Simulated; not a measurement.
# Ta4Te4Se4Ga, PBE: a self-consistent calculation at fixed positions

Program: an electronic-structure code (development build), plane waves with its own PAW datasets. The cell is strained, with displaced atoms. It was generated, and needn't be a real material.

## Input

Lengths are in Å, energies in eV and positions fractional. Keys for the starting density, mixing and convergence are left out.

```yaml
crystal:
  lattice:
    - [0.004048, 5.53542, 5.6054]
    - [5.584928, 0.075556, 5.533892]
    - [5.644972, 5.523956, 0.015512]
  atoms:
    - { symbol: Ta, position: [0.60853, 0.599524, 0.587232] }
    - { symbol: Ta, position: [0.207886, 0.598874, 0.597782] }
    - { symbol: Ta, position: [0.600375, 0.606797, 0.197097] }
    - { symbol: Ta, position: [0.6109, 0.19622, 0.591553] }
    - { symbol: Te, position: [0.871042, 0.85999, 0.85553] }
    - { symbol: Te, position: [0.400073, 0.857945, 0.872746] }
    - { symbol: Te, position: [0.866394, 0.869376, 0.401313] }
    - { symbol: Te, position: [0.869241, 0.399085, 0.862207] }
    - { symbol: Se, position: [0.368795, 0.362969, 0.357204] }
    - { symbol: Se, position: [0.904349, 0.364125, 0.367728] }
    - { symbol: Se, position: [0.370926, 0.364407, 0.895146] }
    - { symbol: Se, position: [0.373043, 0.887269, 0.359879] }
    - { symbol: Ga, position: [0.001352, 0.014425, 0.978969] }
kpoints:
  mp_grid: { grid: [3, 3, 3], shift: [0.0, 0.0, 0.5] }
magnetization:
  spin_polarized: false
scf:
  occupations: { method: gaussian, width: 0.2412 }
  lower_state_search: "off"
hamiltonian:
  pseudopotentials: { kind: paw }
  xc: pbe
basis:
  ecutwfc: 420
```

## Result

- Free energy: -93315.1061 eV per cell, -7178.0851 eV per atom (its zero depends on the PAW datasets)
- Energy extrapolated to zero smearing: -93314.9951 eV per cell
- Valence electrons: 193
- k-points at the start of the run: 14
- Spin: not polarised

Electrons near each atom are the smooth valence density's integral over a sphere (radii in Å: Ta 1.40, Te 1.40, Se 1.40, Ga 1.40). The spheres may overlap, only waves up to 11 Å⁻¹ are summed, and the values aren't ionic charges.

| Atom | Electrons |
|---|---|
| Ta 1 | 11.08 |
| Ta 2 | 11.07 |
| Ta 3 | 11.09 |
| Ta 4 | 11.03 |
| Te 5 | 14.19 |
| Te 6 | 14.18 |
| Te 7 | 14.16 |
| Te 8 | 14.21 |
| Se 9 | 14.99 |
| Se 10 | 15.09 |
| Se 11 | 15.05 |
| Se 12 | 15.19 |
| Ga 13 | 12.14 |

Long-wave Fourier components of the smooth valence density, as its integral over the cell times exp(-iG·r), in electrons:

| h k l | d, Å | Re | Im |
|---|---|---|---|
| 1 1 1 | 6.452 | -13.6 | -7.94 |
| 1 0 0 | 6.444 | -12.1 | 8.83 |
| 0 0 1 | 6.426 | -12.9 | 8.25 |
| 0 1 0 | 6.334 | -12.6 | 8.20 |
| 0 1 1 | 5.612 | 12.8 | 0.41 |
| 1 1 0 | 5.561 | 13.7 | -1.78 |
| 1 0 1 | 5.491 | 10.5 | 1.29 |
| 1 0 -1 | 3.971 | 14.2 | -6.22 |
| 1 1 2 | 3.948 | 15.8 | -0.56 |
| 2 1 1 | 3.939 | 15.1 | -0.58 |
| 1 2 1 | 3.930 | 14.8 | -5.91 |
| 1 -1 0 | 3.902 | 14.1 | 3.07 |
| 0 1 -1 | 3.877 | 13.8 | -1.70 |
| 0 1 2 | 3.390 | 16.8 | 8.89 |

This state isn't known to be the ground state.
